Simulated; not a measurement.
# CaPd2Si2, PBE: a self-consistent calculation at fixed positions

Program: an electronic-structure code (development build), plane waves with its own PAW datasets. The cell is a known structure type with other elements put in, at an estimated volume. It was generated, and needn't be a real material.

## Input

Lengths are in Å, energies in eV and positions fractional. Keys for the starting density, mixing and convergence are left out.

```yaml
crystal:
  lattice:
    - [0.0, 4.255894, 0.0]
    - [4.255894, 0.0, 0.0]
    - [2.127947, 2.127947, -4.935655]
  atoms:
    - { symbol: Ca, position: [0.0, 0.0, 0.0] }
    - { symbol: Pd, position: [0.75, 0.25, 0.5] }
    - { symbol: Pd, position: [0.25, 0.75, 0.5] }
    - { symbol: Si, position: [0.362, 0.362, 0.276] }
    - { symbol: Si, position: [0.638, 0.638, 0.724] }
kpoints:
  mp_grid: { grid: [5, 5, 4], shift: [0.5, 0.5, 0.0] }
magnetization:
  spin_polarized: false
scf:
  occupations: { method: fermi_dirac }
  lower_state_search: "off"
hamiltonian:
  pseudopotentials: { kind: paw }
  xc: pbe
basis:
  ecutwfc: 420
```

## Result

- Free energy: -17037.8653 eV per cell, -3407.5731 eV per atom (its zero depends on the PAW datasets)
- Energy extrapolated to zero smearing: -17037.8147 eV per cell
- Valence electrons: 54
- k-points at the start of the run: 33
- Spin: not polarised

Electrons near each atom are the smooth valence density's integral over a sphere (radii in Å: Ca 1.40, Pd 1.40, Si 1.40). The spheres may overlap, only waves up to 11 Å⁻¹ are summed, and the values aren't ionic charges.

| Atom | Electrons |
|---|---|
| Ca 1 | 8.43 |
| Pd 2 | 17.61 |
| Pd 3 | 17.61 |
| Si 4 | 3.63 |
| Si 5 | 3.63 |

Long-wave Fourier components of the smooth valence density, as its integral over the cell times exp(-iG·r), in electrons:

| h k l | d, Å | Re | Im |
|---|---|---|---|
| 0 0 1 | 4.936 | -23.4 | 0.00 |
| 0 1 0 | 3.908 | 4.34 | 0.00 |
| 0 1 1 | 3.908 | 4.34 | 0.00 |
| 1 0 0 | 3.908 | 4.34 | 0.00 |
| 1 0 1 | 3.908 | 4.34 | 0.00 |
| 1 1 1 | 3.009 | -15.6 | 0.00 |
| 1 -1 0 | 3.009 | -15.6 | 0.00 |
| 0 1 2 | 2.603 | 5.98 | 0.00 |
| 0 1 -1 | 2.603 | 5.99 | 0.00 |
| 1 0 2 | 2.603 | 5.98 | 0.00 |
| 1 0 -1 | 2.603 | 5.99 | 0.00 |
| 1 1 0 | 2.569 | 24.8 | 0.00 |
| 1 1 2 | 2.569 | 24.8 | 0.00 |
| 1 -1 1 | 2.569 | 24.8 | 0.00 |

This state isn't known to be the ground state.
